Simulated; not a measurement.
# Cs2Cl6Bi, PBE: a self-consistent calculation at fixed positions

Program: an electronic-structure code (development build), plane waves with its own PAW datasets. The cell is a known structure type with other elements put in, then strained and with its atoms displaced. It was generated, and needn't be a real material.

## Input

Lengths are in Å, energies in eV and positions fractional. Keys for the starting density, mixing and convergence are left out.

```yaml
crystal:
  lattice:
    - [0.030266, 5.116747, 5.078942]
    - [5.078913, 0.069564, 5.039644]
    - [5.127107, 5.125644, 0.02137]
  atoms:
    - { symbol: Cs, position: [0.268171, 0.257436, 0.250431] }
    - { symbol: Cs, position: [0.751674, 0.760025, 0.756872] }
    - { symbol: Cl, position: [0.754635, 0.255977, 0.247468] }
    - { symbol: Cl, position: [0.234913, 0.766614, 0.225819] }
    - { symbol: Cl, position: [0.233131, 0.769965, 0.759356] }
    - { symbol: Cl, position: [0.740822, 0.253017, 0.758299] }
    - { symbol: Cl, position: [0.249595, 0.221563, 0.771977] }
    - { symbol: Cl, position: [0.775534, 0.77568, 0.234113] }
    - { symbol: Bi, position: [0.003736, 0.001126, 0.991478] }
kpoints:
  mp_grid: { grid: [3, 3, 3], shift: [0.5, 0.0, 0.5] }
magnetization:
  spin_polarized: false
scf:
  occupations: { method: fermi_dirac }
  lower_state_search: "off"
hamiltonian:
  pseudopotentials: { kind: paw }
  xc: pbe
basis:
  ecutwfc: 420
```

## Result

- Free energy: -30225.2698 eV per cell, -3358.3633 eV per atom (its zero depends on the PAW datasets)
- Energy extrapolated to zero smearing: -30225.2199 eV per cell
- Valence electrons: 75
- k-points at the start of the run: 14
- Spin: not polarised

Electrons near each atom are the smooth valence density's integral over a sphere (radii in Å: Cs 1.40, Cl 1.28, Bi 1.40). The spheres may overlap, only waves up to 11 Å⁻¹ are summed, and the values aren't ionic charges.

| Atom | Electrons |
|---|---|
| Cs 1 | 6.70 |
| Cs 2 | 6.70 |
| Cl 3 | 6.22 |
| Cl 4 | 6.31 |
| Cl 5 | 6.31 |
| Cl 6 | 6.23 |
| Cl 7 | 6.30 |
| Cl 8 | 6.34 |
| Bi 9 | 13.15 |

Long-wave Fourier components of the smooth valence density, as its integral over the cell times exp(-iG·r), in electrons:

| h k l | d, Å | Re | Im |
|---|---|---|---|
| 1 1 1 | 5.905 | 15.1 | 0.09 |
| 0 0 1 | 5.872 | 15.4 | 0.64 |
| 1 0 0 | 5.859 | 13.4 | -0.20 |
| 0 1 0 | 5.799 | 15.2 | -0.25 |
| 0 1 1 | 5.087 | 10.8 | 2.35 |
| 1 0 1 | 5.086 | 10.9 | -0.94 |
| 1 1 0 | 5.048 | 11.3 | 1.46 |
| 1 1 2 | 3.625 | 8.69 | -1.81 |
| 2 1 1 | 3.605 | 8.84 | -1.67 |
| 1 0 -1 | 3.590 | 8.73 | -0.81 |
| 1 2 1 | 3.577 | 8.92 | 0.54 |
| 1 -1 0 | 3.569 | 8.60 | -3.19 |
| 0 1 -1 | 3.562 | 8.99 | -0.61 |
| 2 1 2 | 3.087 | 6.82 | 0.07 |

This state isn't known to be the ground state.
